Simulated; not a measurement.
# Sb4Ni4Mn4, PBE: a self-consistent calculation at fixed positions

Program: an electronic-structure code (development build), plane waves with its own PAW datasets. The cell is a slab in vacuum. It was generated, and needn't be a real material.

## Input

Lengths are in Å, energies in eV and positions fractional. Keys for the starting density, mixing and convergence are left out.

```yaml
crystal:
  lattice:
    - [4.135418, 0.0, 0.0]
    - [-2.114376, -3.650997, 0.0]
    - [0.0, 0.0, 21.988881]
  atoms:
    - { symbol: Sb, position: [0.086842, 0.922626, 0.037126] }
    - { symbol: Sb, position: [0.432294, 0.590229, 0.195674] }
    - { symbol: Sb, position: [0.7589, 0.2548, 0.350097] }
    - { symbol: Sb, position: [0.089542, 0.888052, 0.506248] }
    - { symbol: Ni, position: [0.745067, 0.234122, 0.116642] }
    - { symbol: Ni, position: [0.095077, 0.920466, 0.273087] }
    - { symbol: Ni, position: [0.447874, 0.575982, 0.427048] }
    - { symbol: Ni, position: [0.759912, 0.232094, 0.587663] }
    - { symbol: Mn, position: [0.419488, 0.582015, 0.076152] }
    - { symbol: Mn, position: [0.740369, 0.237975, 0.232214] }
    - { symbol: Mn, position: [0.104418, 0.913549, 0.384831] }
    - { symbol: Mn, position: [0.439354, 0.566548, 0.54585] }
kpoints:
  mp_grid: { grid: [5, 5, 1], shift: [0.0, 0.0, 0.0] }
magnetization:
  spin_polarized: false
scf:
  occupations: { method: fermi_dirac }
  lower_state_search: "off"
hamiltonian:
  pseudopotentials: { kind: paw }
  xc: pbe
basis:
  ecutwfc: 420
```

## Result

- Free energy: -64885.9664 eV per cell, -5407.1639 eV per atom (its zero depends on the PAW datasets)
- Energy extrapolated to zero smearing: -64885.5693 eV per cell
- Valence electrons: 192
- k-points at the start of the run: 13
- Spin: not polarised

Electrons near each atom are the smooth valence density's integral over a sphere (radii in Å: Sb 1.40, Ni 1.38, Mn 1.40). The spheres may overlap, only waves up to 11 Å⁻¹ are summed, and the values aren't ionic charges.

| Atom | Electrons |
|---|---|
| Sb 1 | 13.18 |
| Sb 2 | 13.29 |
| Sb 3 | 13.33 |
| Sb 4 | 13.25 |
| Ni 5 | 17.48 |
| Ni 6 | 17.54 |
| Ni 7 | 17.49 |
| Ni 8 | 17.24 |
| Mn 9 | 14.71 |
| Mn 10 | 14.87 |
| Mn 11 | 14.86 |
| Mn 12 | 14.63 |

Long-wave Fourier components of the smooth valence density, as its integral over the cell times exp(-iG·r), in electrons:

| h k l | d, Å | Re | Im |
|---|---|---|---|
| 0 0 1 | 21.989 | -35.3 | -84.2 |
| 0 0 2 | 10.994 | 23.3 | -25.7 |
| 0 0 3 | 7.330 | -10.4 | -3.94 |
| 0 0 4 | 5.497 | -4.00 | -32.5 |
| 0 0 5 | 4.398 | 12.4 | -5.97 |
| 0 0 6 | 3.665 | -43.8 | -27.1 |
| 0 1 0 | 3.651 | 1.03 | -3.95 |
| 1 -1 0 | 3.618 | -1.86 | -1.07 |
| 0 1 1 | 3.602 | 1.03 | -11.2 |
| 0 1 -1 | 3.602 | 2.32 | 1.48 |
| 1 0 0 | 3.579 | -5.07 | 6.22 |
| 1 -1 1 | 3.570 | -12.6 | 4.94 |
| 1 -1 -1 | 3.570 | 1.47 | 2.55 |
| 1 0 1 | 3.532 | 0.96 | 0.25 |

This state isn't known to be the ground state.
